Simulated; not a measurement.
# F12Cd2Pd2, PBE: a self-consistent calculation at fixed positions

Program: an electronic-structure code (development build), plane waves with its own PAW datasets. The cell is a slab in vacuum. It was generated, and needn't be a real material.

## Input

Lengths are in Å, energies in eV and positions fractional. Keys for the starting density, mixing and convergence are left out.

```yaml
crystal:
  lattice:
    - [5.170067, 0.0, 0.0]
    - [-2.673901, 4.530675, 0.0]
    - [0.0, 0.0, 23.67987423]
  atoms:
    - { symbol: F, position: [0.972262, 0.359295, 0.4675719] }
    - { symbol: F, position: [0.619755, 0.699618, 0.68580354] }
    - { symbol: F, position: [0.620757, 0.710825, 0.47291628] }
    - { symbol: F, position: [0.269621, 0.999972, 0.68282963] }
    - { symbol: F, position: [0.293962, 0.029626, 0.47523226] }
    - { symbol: F, position: [0.964099, 0.356656, 0.67715349] }
    - { symbol: F, position: [0.60485, 0.040773, 0.3653395] }
    - { symbol: F, position: [0.291003, 0.371086, 0.57869958] }
    - { symbol: F, position: [0.959289, 0.709914, 0.36716504] }
    - { symbol: F, position: [0.635514, 0.014083, 0.57614319] }
    - { symbol: F, position: [0.303621, 0.359807, 0.36299868] }
    - { symbol: F, position: [0.999305, 0.690914, 0.57615601] }
    - { symbol: Cd, position: [0.273572, 0.71221, 0.42334554] }
    - { symbol: Cd, position: [0.996062, 0.080796, 0.63353937] }
    - { symbol: Pd, position: [0.974826, 0.06038, 0.31419646] }
    - { symbol: Pd, position: [0.627111, 0.375389, 0.52111186] }
kpoints:
  mp_grid: { grid: [4, 4, 1], shift: [0.0, 0.0, 0.0] }
magnetization:
  spin_polarized: false
scf:
  occupations: { method: fermi_dirac }
hamiltonian:
  pseudopotentials: { kind: paw }
  xc: pbe
basis:
  ecutwfc: 420
efield:
  axis: 3
  dipole_correction: true
```

## Result

- Free energy: -40136.6956 eV per cell, -2508.5435 eV per atom (its zero depends on the PAW datasets)
- Energy extrapolated to zero smearing: -40136.3766 eV per cell
- Valence electrons: 160
- k-points at the start of the run: 10
- Spin: not polarised

Electrons near each atom are the smooth valence density's integral over a sphere (radii in Å: F 0.96, Cd 1.40, Pd 1.40). The spheres may overlap, only waves up to 11 Å⁻¹ are summed, and the values aren't ionic charges.

| Atom | Electrons |
|---|---|
| F 1 | 6.63 |
| F 2 | 6.40 |
| F 3 | 6.60 |
| F 4 | 6.48 |
| F 5 | 6.66 |
| F 6 | 6.58 |
| F 7 | 6.60 |
| F 8 | 6.61 |
| F 9 | 6.62 |
| F 10 | 6.54 |
| F 11 | 6.60 |
| F 12 | 6.52 |
| Cd 13 | 18.91 |
| Cd 14 | 19.05 |
| Pd 15 | 16.85 |
| Pd 16 | 16.72 |

Long-wave Fourier components of the smooth valence density, as its integral over the cell times exp(-iG·r), in electrons:

| h k l | d, Å | Re | Im |
|---|---|---|---|
| 0 0 1 | 23.680 | -117 | 1.01 |
| 0 0 2 | 11.840 | 28.7 | -0.08 |
| 0 0 3 | 7.893 | 29.4 | -2.89 |
| 0 0 4 | 5.920 | -24.6 | 5.50 |
| 0 0 5 | 4.736 | -9.17 | -5.10 |
| 0 1 0 | 4.531 | 14.9 | -5.95 |
| 1 -1 0 | 4.528 | 9.64 | 9.21 |
| 1 0 0 | 4.452 | 18.2 | -6.19 |
| 0 1 1 | 4.450 | 5.48 | 1.03 |
| 0 1 -1 | 4.450 | -9.88 | 3.84 |
| 1 -1 1 | 4.448 | 4.09 | 3.97 |
| 1 -1 -1 | 4.448 | -2.37 | -6.72 |
| 1 0 1 | 4.376 | -11.0 | 5.35 |
| 1 0 -1 | 4.376 | 1.39 | 5.07 |

This state isn't known to be the ground state.
